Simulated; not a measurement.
# P2In2Tm4, PBE +U: a self-consistent calculation at fixed positions

Program: an electronic-structure code (development build), plane waves with its own PAW datasets. The cell is a known structure type with other elements put in, at an estimated volume. It was generated, and needn't be a real material.

## Input

Lengths are in Å, energies in eV and positions fractional. Keys for the starting density, mixing and convergence are left out.

```yaml
crystal:
  lattice:
    - [4.55693461, 3.57291977, 0.0]
    - [4.55693461, -3.57291977, 0.0]
    - [0.0, 0.0, -5.53909278]
  atoms:
    - { symbol: P, position: [0.24794, 0.75206, 0.75] }
    - { symbol: P, position: [0.75206, 0.24794, 0.25] }
    - { symbol: In, position: [0.5, 0.5, 0.0] }
    - { symbol: In, position: [0.5, 0.5, 0.5] }
    - { symbol: Tm, position: [0.69043, 0.96835, 0.75], spin: 2.0 }
    - { symbol: Tm, position: [0.30957, 0.03165, 0.25], spin: 2.0 }
    - { symbol: Tm, position: [0.96835, 0.69043, 0.25], spin: 2.0 }
    - { symbol: Tm, position: [0.03165, 0.30957, 0.75], spin: 2.0 }
kpoints:
  mp_grid: { grid: [3, 3, 3], shift: [0.0, 0.0, 0.5] }
magnetization:
  spin_polarized: true
scf:
  occupations: { method: fermi_dirac, width: 0.0115 }
hamiltonian:
  pseudopotentials: { kind: paw }
  xc: pbe
  hubbard:
    projectors: all-electron-ortho-atomic
    sites: [{ species: Tm, l: f, u_eff: 2.61 }]
basis:
  ecutwfc: 420
```

## Result

- Free energy: -64352.3761 eV per cell, -8044.0470 eV per atom (its zero depends on the PAW datasets)
- Energy extrapolated to zero smearing: -64352.3751 eV per cell
- Valence electrons: 128
- k-points at the start of the run: 14 (the crystal's symmetry wasn't imposed)
- Spin: collinear
- Total spin moment of the cell: about 4.5 μB

Electrons near each atom are the smooth valence density's integral over a sphere (radii in Å: P 1.39, In 1.40, Tm 1.40). The spheres may overlap, only waves up to 11 Å⁻¹ are summed, and the values aren't ionic charges. The spin moments are the program's own, from other spheres that don't overlap.

| Atom | Electrons | Spin moment, μB |
|---|---|---|
| P 1 | 4.87 | 0.00 |
| P 2 | 4.87 | 0.00 |
| In 3 | 11.99 | 0.00 |
| In 4 | 11.99 | 0.00 |
| Tm 5 | 20.92 | 1.10 |
| Tm 6 | 20.92 | 1.10 |
| Tm 7 | 20.92 | 1.10 |
| Tm 8 | 20.92 | 1.10 |

Long-wave Fourier components of the smooth valence density, as its integral over the cell times exp(-iG·r), in electrons:

| h k l | d, Å | Re | Im |
|---|---|---|---|
| 0 1 0 | 5.623 | 3.14 | 0.00 |
| 1 0 0 | 5.623 | 3.14 | 0.00 |
| 1 1 0 | 4.557 | -14.8 | 0.00 |
| 0 1 1 | 3.946 | 20.8 | 0.00 |
| 0 1 -1 | 3.946 | -20.8 | 0.00 |
| 1 0 1 | 3.946 | -20.8 | 0.00 |
| 1 0 -1 | 3.946 | 20.8 | 0.00 |
| 1 -1 0 | 3.573 | 0.48 | 0.00 |
| 1 -1 1 | 3.002 | -62.0 | 0.00 |
| 1 -1 -1 | 3.002 | 62.0 | 0.00 |
| 0 2 0 | 2.812 | 16.9 | 0.00 |
| 2 0 0 | 2.812 | 16.9 | 0.00 |
| 1 2 0 | 2.796 | -52.8 | 0.00 |
| 2 1 0 | 2.796 | -52.8 | 0.00 |

This state isn't known to be the ground state. An open f shell has many self-consistent states, and a run often ends in a higher one.
